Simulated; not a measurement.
# Lu2Si2Au2, r2SCAN: a self-consistent calculation at fixed positions

Program: an electronic-structure code (development build), plane waves with its own PAW datasets. The cell is strained, with displaced atoms. It was generated, and needn't be a real material.

## Input

Lengths are in Å, energies in eV and positions fractional. Keys for the starting density, mixing and convergence are left out.

```yaml
crystal:
  lattice:
    - [2.145036, 3.693542, 0.002554]
    - [-2.148069, 3.695294, -0.001302]
    - [0.006463, 0.001211, 7.13614]
  atoms:
    - { symbol: Lu, position: [0.984307, 0.985784, 0.001679] }
    - { symbol: Lu, position: [0.007379, 0.000243, 0.501806] }
    - { symbol: Si, position: [0.356637, 0.353404, 0.307628] }
    - { symbol: Si, position: [0.312841, 0.35801, 0.678126] }
    - { symbol: Au, position: [0.62402, 0.71654, 0.23103] }
    - { symbol: Au, position: [0.642159, 0.694618, 0.777311] }
kpoints:
  mp_grid: { grid: [5, 5, 3], shift: [0.5, 0.5, 0.5] }
magnetization:
  spin_polarized: false
scf:
  occupations: { method: gaussian, width: 0.0341 }
  lower_state_search: "off"
hamiltonian:
  pseudopotentials: { kind: paw }
  xc: r2scan
basis:
  ecutwfc: 500
```

## Result

- Free energy: -57097.0145 eV per cell, -9516.1691 eV per atom (its zero depends on the PAW datasets)
- Energy extrapolated to zero smearing: -57097.0145 eV per cell
- Valence electrons: 96
- k-points at the start of the run: 38
- Spin: not polarised

Electrons near each atom are the smooth valence density's integral over a sphere (radii in Å: Lu 1.40, Si 1.40, Au 1.40). The spheres may overlap, only waves up to 11 Å⁻¹ are summed, and the values aren't ionic charges.

| Atom | Electrons |
|---|---|
| Lu 1 | 22.84 |
| Lu 2 | 23.05 |
| Si 3 | 3.64 |
| Si 4 | 3.57 |
| Au 5 | 18.17 |
| Au 6 | 18.11 |

Long-wave Fourier components of the smooth valence density, as the integral over the cell of the density times exp(-iG·r), in electrons:

| h k l | d, Å | Re | Im |
|---|---|---|---|
| 0 0 1 | 7.136 | 2.44 | -0.22 |
| 0 1 0 | 3.713 | 28.5 | 25.4 |
| 1 0 0 | 3.711 | 18.0 | 18.4 |
| 1 1 0 | 3.694 | 22.1 | -17.4 |
| 0 0 2 | 3.568 | 9.82 | 0.32 |
| 0 1 -1 | 3.296 | -0.98 | 7.68 |
| 1 0 1 | 3.295 | -2.75 | 7.84 |
| 0 1 1 | 3.292 | 0.07 | 4.43 |
| 1 0 -1 | 3.290 | -1.29 | 4.91 |
| 1 1 1 | 3.281 | -1.59 | 0.10 |
| 1 1 -1 | 3.280 | -2.17 | 0.01 |
| 0 1 -2 | 2.575 | 37.6 | -15.0 |
| 1 0 2 | 2.574 | 43.1 | -13.8 |
| 0 1 2 | 2.571 | 35.8 | -17.6 |

This state isn't known to be the ground state.
